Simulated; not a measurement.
# B4W4Co4, r2SCAN: a self-consistent calculation at fixed positions

Program: an electronic-structure code (development build), plane waves with its own PAW datasets. The cell is a slab in vacuum. It was generated, and needn't be a real material.

## Input

Lengths are in Å, energies in eV and positions fractional. Keys for the starting density, mixing and convergence are left out.

```yaml
crystal:
  lattice:
    - [5.916888, 0.0, 0.0]
    - [0.009311, -6.854721, 0.0]
    - [0.0, 0.0, 18.79718384]
  atoms:
    - { symbol: B, position: [0.770395, 0.643116, 0.4583568] }
    - { symbol: B, position: [0.745407, 0.13302, 0.5336923] }
    - { symbol: B, position: [0.253252, 0.86066, 0.45761391] }
    - { symbol: B, position: [0.233382, 0.371168, 0.54678993] }
    - { symbol: W, position: [0.0026, 0.175266, 0.45331275] }
    - { symbol: W, position: [0.49773, 0.669476, 0.54216866] }
    - { symbol: W, position: [0.526745, 0.311153, 0.45229635] }
    - { symbol: W, position: [0.983929, 0.815058, 0.54095984] }
    - { symbol: Co, position: [0.160323, 0.570712, 0.46273735] }
    - { symbol: Co, position: [0.358191, 0.062126, 0.54047321] }
    - { symbol: Co, position: [0.660781, 0.929264, 0.4521954] }
    - { symbol: Co, position: [0.868568, 0.465455, 0.5478046] }
kpoints:
  mp_grid: { grid: [3, 3, 1], shift: [0.0, 0.5, 0.0] }
magnetization:
  spin_polarized: false
scf:
  occupations: { method: fermi_dirac }
  lower_state_search: "off"
hamiltonian:
  pseudopotentials: { kind: paw }
  xc: r2scan
efield:
  axis: 3
  dipole_correction: true
basis:
  ecutwfc: 500
```

## Result

- Free energy: -62722.2633 eV per cell, -5226.8553 eV per atom (its zero depends on the PAW datasets)
- Energy extrapolated to zero smearing: -62721.9767 eV per cell
- Valence electrons: 136
- k-points at the start of the run: 5
- Spin: not polarised

Electrons near each atom are the smooth valence density's integral over a sphere (radii in Å: B 1.15, W 1.40, Co 1.39). The spheres may overlap, only waves up to 11 Å⁻¹ are summed, and the values aren't ionic charges.

| Atom | Electrons |
|---|---|
| B 1 | 2.73 |
| B 2 | 2.74 |
| B 3 | 2.65 |
| B 4 | 2.52 |
| W 5 | 12.19 |
| W 6 | 12.24 |
| W 7 | 12.13 |
| W 8 | 12.33 |
| Co 9 | 16.97 |
| Co 10 | 16.69 |
| Co 11 | 16.86 |
| Co 12 | 16.80 |

Long-wave Fourier components of the smooth valence density, as its integral over the cell times exp(-iG·r), in electrons:

| h k l | d, Å | Re | Im |
|---|---|---|---|
| 0 0 1 | 18.797 | -129 | -0.67 |
| 0 0 2 | 9.399 | 110 | 1.10 |
| 0 1 0 | 6.855 | -0.94 | 4.11 |
| 0 1 1 | 6.440 | -2.73 | -6.67 |
| 0 1 -1 | 6.440 | 4.55 | -1.61 |
| 0 0 3 | 6.266 | -81.9 | -1.15 |
| 1 0 0 | 5.917 | 1.39 | 2.13 |
| 1 0 1 | 5.644 | -0.42 | -0.61 |
| 1 0 -1 | 5.644 | -2.32 | -2.77 |
| 0 1 2 | 5.538 | 5.54 | 8.62 |
| 0 1 -2 | 5.538 | -7.19 | -0.29 |
| 1 0 2 | 5.007 | -0.37 | -1.43 |
| 1 0 -2 | 5.007 | 3.01 | 2.35 |
| 0 0 4 | 4.699 | 50.8 | 0.84 |

This state isn't known to be the ground state.
